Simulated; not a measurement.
# Sr2RuO4, r2SCAN with spin-orbit coupling: a self-consistent calculation at fixed positions

Program: an electronic-structure code (development build), plane waves with its own PAW datasets. The cell is strained, with displaced atoms. It was generated, and needn't be a real material.

## Input

Lengths are in Å, energies in eV and positions fractional. Keys for the starting density, mixing and convergence are left out.

```yaml
crystal:
  lattice:
    - [0.012472, 3.909003, -0.033614]
    - [3.827681, 0.012472, 0.040981]
    - [1.852841, 2.015887, -6.245214]
  atoms:
    - { symbol: Sr, position: [0.366884, 0.351444, 0.29024] }
    - { symbol: Sr, position: [0.649916, 0.643959, 0.705165] }
    - { symbol: Ru, position: [0.008331, 0.013216, 0.000503], spin: 2, spin_axis: [0.27172, 0.29563, -0.91585] }
    - { symbol: O, position: [0.487693, 0.998488, 0.006923] }
    - { symbol: O, position: [0.996342, 0.500296, 0.999232] }
    - { symbol: O, position: [0.155794, 0.168652, 0.673033] }
    - { symbol: O, position: [0.834198, 0.841038, 0.330529] }
kpoints:
  mp_grid: { grid: [5, 5, 3], shift: [0.5, 0.0, 0.0] }
magnetization:
  noncollinear: true
  spin_orbit: true
scf:
  occupations: { method: gaussian, width: 0.0147 }
hamiltonian:
  pseudopotentials: { kind: paw_fr }
  xc: r2scan
basis:
  ecutwfc: 500
```

## Result

- Free energy: -15265.8743 eV per cell, -2180.8392 eV per atom (its zero depends on the PAW datasets)
- Energy extrapolated to zero smearing: -15265.8742 eV per cell
- Valence electrons: 60
- k-points at the start of the run: 75
- Spin: spinor wavefunctions
- Total spin moment of the cell: about (0.5, 0.6, -1.8) μB

Electrons near each atom are the smooth valence density's integral over a sphere (radii in Å: Sr 1.40, Ru 1.40, O 0.95). The spheres may overlap, only waves up to 11 Å⁻¹ are summed, and the values aren't ionic charges. The spin moments are the program's own, under a smooth weight round each atom that overlaps its neighbours', so an atom can show some of a neighbour's spin and they needn't add up to the total.

| Atom | Electrons | Spin moment (x, y, z), μB |
|---|---|---|
| Sr 1 | 8.12 | 0.00, 0.00, -0.01 |
| Sr 2 | 8.11 | 0.00, 0.00, -0.01 |
| Ru 3 | 15.94 | 0.34, 0.37, -1.15 |
| O 4 | 5.82 | 0.09, 0.10, -0.31 |
| O 5 | 5.85 | 0.11, 0.12, -0.37 |
| O 6 | 5.68 | 0.03, 0.03, -0.09 |
| O 7 | 5.68 | 0.03, 0.03, -0.09 |

Long-wave Fourier components of the smooth valence density, as the integral over the cell of the density times exp(-iG·r), in electrons:

| h k l | d, Å | Re | Im |
|---|---|---|---|
| 0 0 1 | 6.247 | 15.6 | -0.27 |
| 1 0 1 | 3.749 | 9.36 | -0.28 |
| 1 0 0 | 3.712 | 9.19 | -0.30 |
| 0 1 0 | 3.681 | 9.25 | -1.12 |
| 0 1 1 | 3.637 | 9.13 | -1.55 |
| 0 0 2 | 3.124 | 5.42 | -0.54 |
| 1 0 2 | 2.875 | 8.46 | -0.63 |
| 0 1 -1 | 2.849 | 8.25 | -0.29 |
| 1 0 -1 | 2.825 | 8.08 | -1.80 |
| 0 1 2 | 2.788 | 7.97 | -0.36 |
| 1 1 1 | 2.744 | 17.0 | -1.80 |
| 1 -1 0 | 2.725 | 17.0 | -0.15 |
| 1 -1 1 | 2.524 | -6.07 | -0.08 |
| 1 1 0 | 2.515 | -5.38 | -1.45 |

This state isn't known to be the ground state.
